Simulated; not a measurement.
# Sb4Ag2Ce2, a composed functional: a self-consistent calculation at fixed positions

Program: an electronic-structure code (development build), plane waves with its own PAW datasets. The cell is strained, with displaced atoms. It was generated, and needn't be a real material.

## Input

Lengths are in Å, energies in eV and positions fractional. Keys for the starting density, mixing and convergence are left out.

```yaml
crystal:
  lattice:
    - [4.340187, -0.126989, 0.023705]
    - [-0.126989, 4.397468, -0.05196]
    - [0.05824, -0.127659, 11.166915]
  atoms:
    - { symbol: Sb, position: [0.779253, 0.242772, 0.015692] }
    - { symbol: Sb, position: [0.242873, 0.748873, 0.993621] }
    - { symbol: Ag, position: [0.726793, 0.267298, 0.505524] }
    - { symbol: Ag, position: [0.28953, 0.796826, 0.508946] }
    - { symbol: Sb, position: [0.31268, 0.190168, 0.67437] }
    - { symbol: Sb, position: [0.75299, 0.728061, 0.321673] }
    - { symbol: Ce, position: [0.222012, 0.262956, 0.239202] }
    - { symbol: Ce, position: [0.768291, 0.807117, 0.752915] }
kpoints:
  mp_grid: { grid: [4, 4, 2], shift: [0.0, 0.5, 0.5] }
magnetization:
  spin_polarized: false
scf:
  occupations: { method: fermi_dirac }
  lower_state_search: standard
hamiltonian:
  pseudopotentials: { kind: paw }
  xc: { exchange: r2scan, correlation: pbe }
basis:
  ecutwfc: 500
```

## Result

- Free energy: -54384.1604 eV per cell, -6798.0201 eV per atom (its zero depends on the PAW datasets)
- Energy extrapolated to zero smearing: -54383.9349 eV per cell
- Valence electrons: 122
- k-points at the start of the run: 16
- Spin: not polarised

Electrons near each atom are the smooth valence density's integral over a sphere (radii in Å: Sb 1.40, Ag 1.40, Ce 1.40). The spheres may overlap, only waves up to 11 Å⁻¹ are summed, and the values aren't ionic charges.

| Atom | Electrons |
|---|---|
| Sb 1 | 13.11 |
| Sb 2 | 13.08 |
| Ag 3 | 18.12 |
| Ag 4 | 18.16 |
| Sb 5 | 13.43 |
| Sb 6 | 13.23 |
| Ce 7 | 9.27 |
| Ce 8 | 9.31 |

Long-wave Fourier components of the smooth valence density, as its integral over the cell times exp(-iG·r), in electrons:

| h k l | d, Å | Re | Im |
|---|---|---|---|
| 0 0 1 | 11.164 | -20.0 | 0.69 |
| 0 0 2 | 5.582 | 25.5 | -5.75 |
| 0 1 0 | 4.391 | 7.91 | -0.34 |
| 1 0 0 | 4.335 | -5.54 | 1.06 |
| 0 1 -1 | 4.118 | -7.57 | -7.98 |
| 0 1 1 | 4.055 | 0.61 | 8.30 |
| 1 0 1 | 4.054 | 17.7 | -5.88 |
| 1 0 -1 | 4.028 | 2.79 | 3.80 |
| 0 0 3 | 3.721 | 10.6 | 2.82 |
| 0 1 -2 | 3.490 | 18.6 | 3.55 |
| 1 0 2 | 3.440 | -16.8 | 2.44 |
| 0 1 2 | 3.414 | -18.2 | -5.18 |
| 1 0 -2 | 3.408 | 11.3 | -4.20 |
| 1 -1 0 | 3.178 | -18.9 | -7.62 |

This state isn't known to be the ground state.
